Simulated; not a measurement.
# O8Ce2V2, r2SCAN: a self-consistent calculation at fixed positions

Program: an electronic-structure code (development build), plane waves with its own PAW datasets. The cell is a known structure type with other elements put in, at an estimated volume. It was generated, and needn't be a real material.

## Input

Lengths are in Å, energies in eV and positions fractional. Keys for the starting density, mixing and convergence are left out.

```yaml
crystal:
  lattice:
    - [-3.67259, 3.67259, 3.241125]
    - [3.67259, -3.67259, 3.241125]
    - [3.67259, 3.67259, -3.241125]
  atoms:
    - { symbol: O, position: [0.54, 0.35, 0.19] }
    - { symbol: O, position: [0.1, 0.41, 0.31] }
    - { symbol: O, position: [0.16, 0.35, 0.81] }
    - { symbol: O, position: [0.1, 0.79, 0.69] }
    - { symbol: O, position: [0.21, 0.9, 0.31] }
    - { symbol: O, position: [0.65, 0.46, 0.81] }
    - { symbol: O, position: [0.59, 0.9, 0.69] }
    - { symbol: O, position: [0.65, 0.84, 0.19] }
    - { symbol: Ce, position: [0.0, 0.0, 0.0] }
    - { symbol: Ce, position: [0.75, 0.25, 0.5] }
    - { symbol: V, position: [0.5, 0.5, 0.0] }
    - { symbol: V, position: [0.25, 0.75, 0.5] }
kpoints:
  mp_grid: { grid: [4, 4, 4], shift: [0.0, 0.0, 0.0] }
magnetization:
  spin_polarized: false
scf:
  occupations: { method: fermi_dirac }
  lower_state_search: standard
hamiltonian:
  pseudopotentials: { kind: paw }
  xc: r2scan
basis:
  ecutwfc: 500
```

## Result

- Free energy: -23579.2541 eV per cell, -1964.9378 eV per atom (its zero depends on the PAW datasets)
- Energy extrapolated to zero smearing: -23579.0317 eV per cell
- Valence electrons: 98
- k-points at the start of the run: 13
- Spin: not polarised

Electrons near each atom are the smooth valence density's integral over a sphere (radii in Å: O 0.95, Ce 1.40, V 1.40). The spheres may overlap, only waves up to 11 Å⁻¹ are summed, and the values aren't ionic charges.

| Atom | Electrons |
|---|---|
| O 1 | 5.77 |
| O 2 | 5.77 |
| O 3 | 5.77 |
| O 4 | 5.77 |
| O 5 | 5.77 |
| O 6 | 5.77 |
| O 7 | 5.77 |
| O 8 | 5.77 |
| Ce 9 | 9.22 |
| Ce 10 | 9.22 |
| V 11 | 14.97 |
| V 12 | 14.97 |

Long-wave Fourier components of the smooth valence density, as its integral over the cell times exp(-iG·r), in electrons:

| h k l | d, Å | Re | Im |
|---|---|---|---|
| 0 1 0 | 4.860 | -5.82 | 5.82 |
| 0 1 -1 | 4.860 | -5.82 | -5.82 |
| 1 0 0 | 4.860 | -5.82 | -5.82 |
| 1 0 -1 | 4.860 | -5.82 | 5.82 |
| 1 -1 1 | 3.673 | 35.8 | 0.00 |
| 1 -1 -1 | 3.673 | 35.8 | 0.00 |
| 1 -2 0 | 2.930 | -9.64 | 9.64 |
| 1 -2 1 | 2.930 | -9.64 | -9.64 |
| 2 -1 0 | 2.930 | -9.64 | 9.64 |
| 0 1 1 | 2.930 | -9.64 | -9.64 |
| 0 1 -2 | 2.930 | -9.64 | 9.64 |
| 1 0 1 | 2.930 | -9.64 | 9.64 |
| 1 0 -2 | 2.930 | -9.64 | -9.64 |
| 2 -1 -1 | 2.930 | -9.64 | -9.64 |

This state isn't known to be the ground state.
